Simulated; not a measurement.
# As2Li2O6, r2SCAN0: a self-consistent calculation at fixed positions

Program: an electronic-structure code (development build), plane waves with its own PAW datasets. The cell matches entry 1529820 of the Crystallography Open Database, at 0.993 times its volume per atom.

## Input

Lengths are in Å, energies in eV and positions fractional. Keys for the starting density, mixing and convergence are left out.

```yaml
crystal:
  lattice:
    - [2.398138, 4.153697, 0.0]
    - [-2.398138, 4.153697, 0.0]
    - [0.0, -2.769131, 4.72512]
  atoms:
    - { symbol: As, position: [0.3386, 0.3386, 0.0158] }
    - { symbol: As, position: [0.6614, 0.6614, 0.9842] }
    - { symbol: Li, position: [0.139, 0.139, 0.417] }
    - { symbol: Li, position: [0.861, 0.861, 0.583] }
    - { symbol: O, position: [0.2987, 0.5477, 0.7821] }
    - { symbol: O, position: [0.9357, 0.2987, 0.7821] }
    - { symbol: O, position: [0.5477, 0.9357, 0.7821] }
    - { symbol: O, position: [0.7013, 0.4523, 0.2179] }
    - { symbol: O, position: [0.0643, 0.7013, 0.2179] }
    - { symbol: O, position: [0.4523, 0.0643, 0.2179] }
kpoints:
  mp_grid: { grid: [3, 3, 2], shift: [0, 0, 0] }
magnetization:
  spin_polarized: false
scf:
  occupations: { method: fermi_dirac, width: 0.0499 }
hamiltonian:
  pseudopotentials: { kind: paw }
  xc: r2scan0
basis:
  ecutwfc: 500
```

## Result

The hybrid ran on the mesh above. Its free energy and density were then corrected to a 5×5×4 mesh, by adding the change that an r2SCAN run showed between the two meshes.

- Free energy: -13548.2863 eV per cell, -1354.8286 eV per atom (its zero depends on the PAW datasets)
- Valence electrons: 72
- k-points at the start of the run: 10
- Spin: not polarised

Electrons near each atom are the smooth valence density's integral over a sphere (radii in Å: As 1.40, Li 1.40, O 0.95). The spheres may overlap, only waves up to 11 Å⁻¹ are summed, and the values aren't ionic charges.

| Atom | Electrons |
|---|---|
| As 1 | 16.37 |
| As 2 | 16.37 |
| Li 3 | 3.20 |
| Li 4 | 3.20 |
| O 5 | 5.88 |
| O 6 | 5.88 |
| O 7 | 5.88 |
| O 8 | 5.88 |
| O 9 | 5.88 |
| O 10 | 5.88 |

Long-wave Fourier components of the smooth valence density, as the integral over the cell of the density times exp(-iG·r), in electrons:

| h k l | d, Å | Re | Im |
|---|---|---|---|
| 0 0 1 | 4.725 | 26.6 | 0.00 |
| 0 1 0 | 3.986 | -12.6 | 0.00 |
| 1 0 0 | 3.986 | -12.6 | 0.00 |
| 1 1 -1 | 3.986 | -12.6 | 0.00 |
| 1 1 0 | 3.584 | -13.4 | 0.00 |
| 0 1 -1 | 3.584 | -13.4 | 0.00 |
| 1 0 -1 | 3.584 | -13.4 | 0.00 |
| 0 1 1 | 2.696 | -12.8 | 0.00 |
| 1 0 1 | 2.696 | -12.8 | 0.00 |
| 1 1 -2 | 2.696 | -12.8 | 0.00 |
| 1 2 -1 | 2.398 | 9.33 | 0.00 |
| 1 -1 0 | 2.398 | 9.33 | 0.00 |
| 2 1 -1 | 2.398 | 9.33 | 0.00 |
| 0 0 2 | 2.363 | -2.56 | 0.00 |

This state isn't known to be the ground state.
